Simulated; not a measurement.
# Ir4In4Er4, PBE: a self-consistent calculation at fixed positions

Program: an electronic-structure code (development build), plane waves with its own PAW datasets. The cell is a known structure type with other elements put in, then strained and with its atoms displaced. It was generated, and needn't be a real material.

## Input

Lengths are in Å, energies in eV and positions fractional. Keys for the starting density, mixing and convergence are left out.

```yaml
crystal:
  lattice:
    - [7.112744, 0.093143, 0.025077]
    - [0.055937, 4.368401, 0.01736]
    - [0.028783, 0.03318, 8.02885]
  atoms:
    - { symbol: Ir, position: [0.266095, 0.253686, 0.377848] }
    - { symbol: Ir, position: [0.224386, 0.741991, 0.871964] }
    - { symbol: Ir, position: [0.778404, 0.247602, 0.129332] }
    - { symbol: Ir, position: [0.745516, 0.721909, 0.636762] }
    - { symbol: In, position: [0.142036, 0.258021, 0.050345] }
    - { symbol: In, position: [0.363083, 0.753868, 0.559939] }
    - { symbol: In, position: [0.632909, 0.23616, 0.444473] }
    - { symbol: In, position: [0.854204, 0.753832, 0.941067] }
    - { symbol: Er, position: [0.021293, 0.268825, 0.669325] }
    - { symbol: Er, position: [0.471029, 0.774381, 0.17318] }
    - { symbol: Er, position: [0.516238, 0.267897, 0.807795] }
    - { symbol: Er, position: [0.945413, 0.77746, 0.314956] }
kpoints:
  mp_grid: { grid: [3, 4, 3], shift: [0.5, 0.5, 0.5] }
magnetization:
  spin_polarized: false
scf:
  occupations: { method: fermi_dirac }
  lower_state_search: "off"
hamiltonian:
  pseudopotentials: { kind: paw }
  xc: pbe
basis:
  ecutwfc: 420
```

## Result

- Free energy: -118483.0252 eV per cell, -9873.5854 eV per atom (its zero depends on the PAW datasets)
- Energy extrapolated to zero smearing: -118481.8994 eV per cell
- Valence electrons: 208
- k-points at the start of the run: 18
- Spin: not polarised

Electrons near each atom are the smooth valence density's integral over a sphere (radii in Å: Ir 1.40, In 1.40, Er 1.40). The spheres may overlap, only waves up to 11 Å⁻¹ are summed, and the values aren't ionic charges.

| Atom | Electrons |
|---|---|
| Ir 1 | 16.01 |
| Ir 2 | 16.08 |
| Ir 3 | 16.08 |
| Ir 4 | 16.09 |
| In 5 | 11.75 |
| In 6 | 11.73 |
| In 7 | 11.74 |
| In 8 | 11.80 |
| Er 9 | 20.09 |
| Er 10 | 20.02 |
| Er 11 | 20.06 |
| Er 12 | 20.08 |

Long-wave Fourier components of the smooth valence density, as its integral over the cell times exp(-iG·r), in electrons:

| h k l | d, Å | Re | Im |
|---|---|---|---|
| 0 0 1 | 8.028 | -1.01 | 1.93 |
| 1 0 0 | 7.111 | 1.31 | 2.48 |
| 1 0 1 | 5.342 | 1.84 | -1.74 |
| 1 0 -1 | 5.305 | -4.01 | -0.91 |
| 0 1 0 | 4.367 | -0.60 | -0.42 |
| 0 0 2 | 4.014 | -17.3 | -4.23 |
| 0 1 1 | 3.849 | 12.3 | -6.18 |
| 0 1 -1 | 3.824 | -11.3 | 14.6 |
| 1 1 0 | 3.765 | -4.50 | 0.46 |
| 1 -1 0 | 3.679 | 3.08 | 0.44 |
| 2 0 0 | 3.555 | 7.48 | 10.4 |
| 1 0 2 | 3.506 | 20.8 | -5.38 |
| 1 0 -2 | 3.485 | -17.4 | -3.96 |
| 1 1 1 | 3.423 | 10.8 | 1.08 |

This state isn't known to be the ground state.
